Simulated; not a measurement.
# Ba4Ge2Se6, r2SCAN: a self-consistent calculation at fixed positions

Program: an electronic-structure code (development build), plane waves with its own PAW datasets. The cell is a known structure type with other elements put in, at an estimated volume. It was generated, and needn't be a real material.

## Input

Lengths are in Å, energies in eV and positions fractional. Keys for the starting density, mixing and convergence are left out.

```yaml
crystal:
  lattice:
    - [0.0, 6.979684, 0.0]
    - [6.794517, -3.489842, 0.0]
    - [1.191433, 3.489842, -7.969245]
  atoms:
    - { symbol: Ba, position: [0.87773, 0.56934, 0.81388] }
    - { symbol: Ba, position: [0.12227, 0.43066, 0.18612] }
    - { symbol: Ba, position: [0.28174, 0.20058, 0.6371] }
    - { symbol: Ba, position: [0.71826, 0.79942, 0.3629] }
    - { symbol: Ge, position: [0.43522, 0.05449, 0.18405] }
    - { symbol: Ge, position: [0.56478, 0.94551, 0.81595] }
    - { symbol: Se, position: [0.7426, 0.0, 0.0] }
    - { symbol: Se, position: [0.2574, 0.0, 0.0] }
    - { symbol: Se, position: [0.5697, 0.364, 0.2246] }
    - { symbol: Se, position: [0.4303, 0.636, 0.7754] }
    - { symbol: Se, position: [0.2107, 0.8245, 0.4031] }
    - { symbol: Se, position: [0.7893, 0.1755, 0.5969] }
kpoints:
  mp_grid: { grid: [3, 3, 3], shift: [0.0, 0.5, 0.0] }
magnetization:
  spin_polarized: false
scf:
  occupations: { method: fermi_dirac }
  lower_state_search: "off"
hamiltonian:
  pseudopotentials: { kind: paw }
  xc: r2scan
basis:
  ecutwfc: 500
```

## Result

- Free energy: -65345.0272 eV per cell, -5445.4189 eV per atom (its zero depends on the PAW datasets)
- Energy extrapolated to zero smearing: -65344.9353 eV per cell
- Valence electrons: 164
- k-points at the start of the run: 10
- Spin: not polarised

Electrons near each atom are the smooth valence density's integral over a sphere (radii in Å: Ba 1.40, Ge 1.40, Se 1.40). The spheres may overlap, only waves up to 11 Å⁻¹ are summed, and the values aren't ionic charges.

| Atom | Electrons |
|---|---|
| Ba 1 | 7.34 |
| Ba 2 | 7.34 |
| Ba 3 | 7.34 |
| Ba 4 | 7.34 |
| Ge 5 | 13.69 |
| Ge 6 | 13.69 |
| Se 7 | 15.26 |
| Se 8 | 15.26 |
| Se 9 | 15.28 |
| Se 10 | 15.28 |
| Se 11 | 15.25 |
| Se 12 | 15.25 |

Long-wave Fourier components of the smooth valence density, as its integral over the cell times exp(-iG·r), in electrons:

| h k l | d, Å | Re | Im |
|---|---|---|---|
| 0 0 1 | 7.969 | 16.4 | 0.00 |
| 0 1 0 | 6.720 | 38.2 | 0.00 |
| 1 -1 0 | 5.911 | -25.9 | 0.00 |
| 1 0 1 | 5.911 | -25.9 | 0.00 |
| 1 0 0 | 5.645 | -35.4 | 0.00 |
| 1 -1 1 | 5.645 | -35.4 | 0.00 |
| 0 1 1 | 5.558 | 7.04 | 0.00 |
| 0 1 -1 | 4.799 | 26.0 | 0.00 |
| 1 -1 -1 | 4.176 | 36.9 | 0.00 |
| 1 0 2 | 4.176 | 36.9 | 0.00 |
| 0 0 2 | 3.985 | -13.4 | 0.00 |
| 1 0 -1 | 3.903 | -3.56 | 0.00 |
| 1 -1 2 | 3.903 | -3.56 | 0.00 |
| 1 1 1 | 3.776 | -14.1 | 0.00 |

This state isn't known to be the ground state.
